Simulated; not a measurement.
# Li2N2O6, r2SCAN: a self-consistent calculation at fixed positions

Program: an electronic-structure code (development build), plane waves with its own PAW datasets. The cell is a known structure type with other elements put in, at an estimated volume, with no exact symmetry. It was generated, and needn't be a real material.

## Input

Lengths are in Å, energies in eV and positions fractional. Keys for the starting density, mixing and convergence are left out.

```yaml
crystal:
  lattice:
    - [1.9157792, -4.38541576, -0.00221865]
    - [0.01768381, 2.63423276, -4.02421091]
    - [5.82521499, 0.02068161, -0.01242306]
  atoms:
    - { symbol: Li, position: [0.041797, 0.049651, 0.986722] }
    - { symbol: Li, position: [0.006505, 0.533159, 0.485635] }
    - { symbol: "N", position: [0.51713, 0.806795, 0.736232] }
    - { symbol: "N", position: [0.561611, 0.319071, 0.239459] }
    - { symbol: O, position: [0.993572, 0.782659, 0.728722] }
    - { symbol: O, position: [0.474694, 0.182872, 0.746642] }
    - { symbol: O, position: [0.977891, 0.276979, 0.774169] }
    - { symbol: O, position: [0.053219, 0.223277, 0.245051] }
    - { symbol: O, position: [0.496595, 0.759682, 0.243387] }
    - { symbol: O, position: [0.98946, 0.74925, 0.282628], spin: 1.0 }
kpoints:
  mp_grid: { grid: [5, 5, 4], shift: [0.0, 0.5, 0.5] }
magnetization:
  spin_polarized: true
scf:
  occupations: { method: fermi_dirac, width: 0.0593 }
hamiltonian:
  pseudopotentials: { kind: paw }
  xc: r2scan
basis:
  ecutwfc: 500
total_charge: -1.0
```

## Result

- Free energy: -4560.3566 eV per cell, -456.0357 eV per atom (its zero depends on the PAW datasets)
- Energy extrapolated to zero smearing: -4560.3453 eV per cell
- Valence electrons: 53
- k-points at the start of the run: 50
- Spin: collinear
- Total spin moment of the cell: about 0.0 μB

Electrons near each atom are the smooth valence density's integral over a sphere (radii in Å: Li 1.40, N 1.02, O 0.95). The spheres may overlap, only waves up to 11 Å⁻¹ are summed, and the values aren't ionic charges. The spin moments are the program's own, from other spheres that don't overlap.

| Atom | Electrons | Spin moment, μB |
|---|---|---|
| Li 1 | 5.22 | 0.00 |
| Li 2 | 5.28 | 0.00 |
| N 3 | 4.08 | 1.54 |
| N 4 | 4.06 | -1.86 |
| O 5 | 5.31 | -1.17 |
| O 6 | 5.39 | -0.83 |
| O 7 | 5.32 | -1.16 |
| O 8 | 5.33 | 1.09 |
| O 9 | 5.31 | 1.17 |
| O 10 | 5.37 | 0.98 |

Long-wave Fourier components of the smooth valence density, as its integral over the cell times exp(-iG·r), in electrons:

| h k l | d, Å | Re | Im |
|---|---|---|---|
| 0 0 1 | 5.164 | -0.81 | -0.03 |
| 1 -1 0 | 4.025 | -0.01 | -0.95 |
| 0 1 0 | 4.023 | 3.02 | 0.35 |
| 1 0 1 | 3.990 | -1.35 | -0.45 |
| 1 0 0 | 3.674 | 6.78 | -0.17 |
| 0 1 1 | 3.668 | 6.45 | 0.38 |
| 1 -1 1 | 3.642 | 6.02 | -1.75 |
| 1 -1 -1 | 2.851 | 1.45 | 6.06 |
| 0 1 -1 | 2.837 | 0.59 | -6.73 |
| 1 0 2 | 2.811 | 1.66 | 2.73 |
| 0 0 2 | 2.582 | -23.7 | 0.74 |
| 1 0 -1 | 2.497 | -0.25 | -0.34 |
| 0 1 2 | 2.485 | -1.68 | -0.86 |
| 1 -1 2 | 2.469 | -0.03 | -0.35 |

This state isn't known to be the ground state.
